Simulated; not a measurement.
# MnAu2, a composed functional: a self-consistent calculation at fixed positions

Program: an electronic-structure code (development build), plane waves with its own PAW datasets. The cell is a known structure type with other elements put in, at an estimated volume. It was generated, and needn't be a real material.

## Input

Lengths are in Å, energies in eV and positions fractional. Keys for the starting density, mixing and convergence are left out.

```yaml
crystal:
  lattice:
    - [3.318839, 0.0, 0.0]
    - [-1.65942, 2.874201, 0.0]
    - [0.0, 0.0, 5.377909]
  atoms:
    - { symbol: Mn, position: [0.0, 0.0, 0.0] }
    - { symbol: Au, position: [0.33333, 0.66667, 0.25] }
    - { symbol: Au, position: [0.66667, 0.33333, 0.75] }
kpoints:
  mp_grid: { grid: [4, 4, 2], shift: [0, 0, 0] }
magnetization:
  spin_polarized: false
scf:
  occupations: { method: cold, width: 0.0113 }
hamiltonian:
  pseudopotentials: { kind: paw }
  xc: { preset: r2scan0, exx: 0.32 }
basis:
  ecutwfc: 500
```

## Result

The hybrid ran on the mesh above. Its free energy and density were then corrected to a 6×6×4 mesh, by adding the change that an r2SCAN run showed between the two meshes.

- Free energy: -30214.2846 eV per cell, -10071.4282 eV per atom (its zero depends on the PAW datasets)
- Valence electrons: 53
- k-points at the start of the run: 8
- Spin: not polarised

Electrons near each atom are the smooth valence density's integral over a sphere (radii in Å: Mn 1.40, Au 1.40). The spheres may overlap, only waves up to 11 Å⁻¹ are summed, and the values aren't ionic charges.

| Atom | Electrons |
|---|---|
| Mn 1 | 15.46 |
| Au 2 | 18.12 |
| Au 3 | 18.12 |

Long-wave Fourier components of the smooth valence density, as its integral over the cell times exp(-iG·r), in electrons:

| h k l | d, Å | Re | Im |
|---|---|---|---|
| 0 0 1 | 5.378 | 13.3 | 0.00 |
| 0 1 0 | 2.874 | -1.12 | 0.00 |
| 1 0 0 | 2.874 | -1.12 | 0.00 |
| 1 -1 0 | 2.874 | -1.12 | 0.00 |
| 0 0 2 | 2.689 | -11.4 | 0.00 |
| 0 1 1 | 2.535 | 26.4 | 0.00 |
| 0 1 -1 | 2.535 | -7.95 | 0.00 |
| 1 0 1 | 2.535 | -7.95 | 0.00 |
| 1 0 -1 | 2.535 | 26.4 | 0.00 |
| 1 -1 1 | 2.535 | 26.4 | 0.00 |
| 1 -1 -1 | 2.535 | -7.95 | 0.00 |
| 0 1 2 | 1.964 | 14.2 | 0.00 |
| 0 1 -2 | 1.964 | 14.2 | 0.00 |
| 1 0 2 | 1.964 | 14.2 | 0.00 |

This state isn't known to be the ground state.
